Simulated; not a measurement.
# OsNa3O2, r2SCAN with spin-orbit coupling: a self-consistent calculation at fixed positions

Program: an electronic-structure code (development build), plane waves with its own PAW datasets. The cell is a known structure type with other elements put in, then strained and with its atoms displaced. It was generated, and needn't be a real material.

## Input

Lengths are in Å, energies in eV and positions fractional. Keys for the starting density, mixing and convergence are left out.

```yaml
crystal:
  lattice:
    - [-0.084753, 4.112023, 0.039096]
    - [3.948345, -0.084753, 0.005302]
    - [1.925124, 1.964432, -5.078163]
  atoms:
    - { symbol: Os, position: [0.016966, 0.028097, 0.988123], spin: 2, spin_axis: [0.33334, 0.34015, -0.87931] }
    - { symbol: Na, position: [0.560319, 0.586571, 0.85063] }
    - { symbol: Na, position: [0.266531, 0.789892, 0.467352] }
    - { symbol: Na, position: [0.731469, 0.257679, 0.481563] }
    - { symbol: O, position: [0.820744, 0.825915, 0.344528] }
    - { symbol: O, position: [0.193593, 0.156033, 0.670788] }
kpoints:
  mp_grid: { grid: [5, 5, 4], shift: [0.0, 0.5, 0.0] }
magnetization:
  noncollinear: true
  spin_orbit: true
scf:
  occupations: { method: cold, width: 0.283 }
hamiltonian:
  pseudopotentials: { kind: paw_fr }
  xc: r2scan
basis:
  ecutwfc: 500
```

## Result

- Free energy: -16973.6258 eV per cell, -2828.9376 eV per atom (its zero depends on the PAW datasets)
- Energy extrapolated to zero smearing: -16973.6248 eV per cell
- Valence electrons: 55
- k-points at the start of the run: 100
- Spin: spinor wavefunctions
- Total spin moment of the cell: about (0.3, 0.3, -0.9) μB

Electrons near each atom are the smooth valence density's integral over a sphere (radii in Å: Os 1.40, Na 1.40, O 0.95). The spheres may overlap, only waves up to 11 Å⁻¹ are summed, and the values aren't ionic charges. The spin moments are the program's own, under a smooth weight round each atom that overlaps its neighbours', so an atom can show some of a neighbour's spin and they needn't add up to the total.

| Atom | Electrons | Spin moment (x, y, z), μB |
|---|---|---|
| Os 1 | 16.08 | 0.17, 0.17, -0.51 |
| Na 2 | 8.45 | 0.00, 0.00, 0.00 |
| Na 3 | 8.73 | 0.01, 0.01, -0.02 |
| Na 4 | 8.82 | 0.01, 0.01, -0.02 |
| O 5 | 5.86 | 0.06, 0.06, -0.18 |
| O 6 | 6.05 | 0.07, 0.07, -0.20 |

Long-wave Fourier components of the smooth valence density, as its integral over the cell times exp(-iG·r), in electrons:

| h k l | d, Å | Re | Im |
|---|---|---|---|
| 0 0 1 | 5.100 | -3.41 | 4.99 |
| 1 0 0 | 3.837 | 6.63 | 1.39 |
| 1 0 1 | 3.786 | 11.7 | -4.65 |
| 0 1 0 | 3.684 | 11.0 | 1.93 |
| 0 1 1 | 3.676 | 8.03 | -3.93 |
| 1 -1 0 | 2.908 | 10.7 | -1.26 |
| 1 1 1 | 2.788 | 10.2 | -2.12 |
| 1 0 -1 | 2.644 | 0.01 | 4.28 |
| 1 0 2 | 2.595 | -1.06 | -4.78 |
| 0 1 -1 | 2.580 | -2.93 | 3.93 |
| 0 1 2 | 2.571 | -1.71 | -5.88 |
| 0 0 2 | 2.550 | 14.3 | 11.5 |
| 1 -1 -1 | 2.538 | 19.0 | -4.12 |
| 1 -1 1 | 2.514 | 18.4 | 10.9 |

This state isn't known to be the ground state.
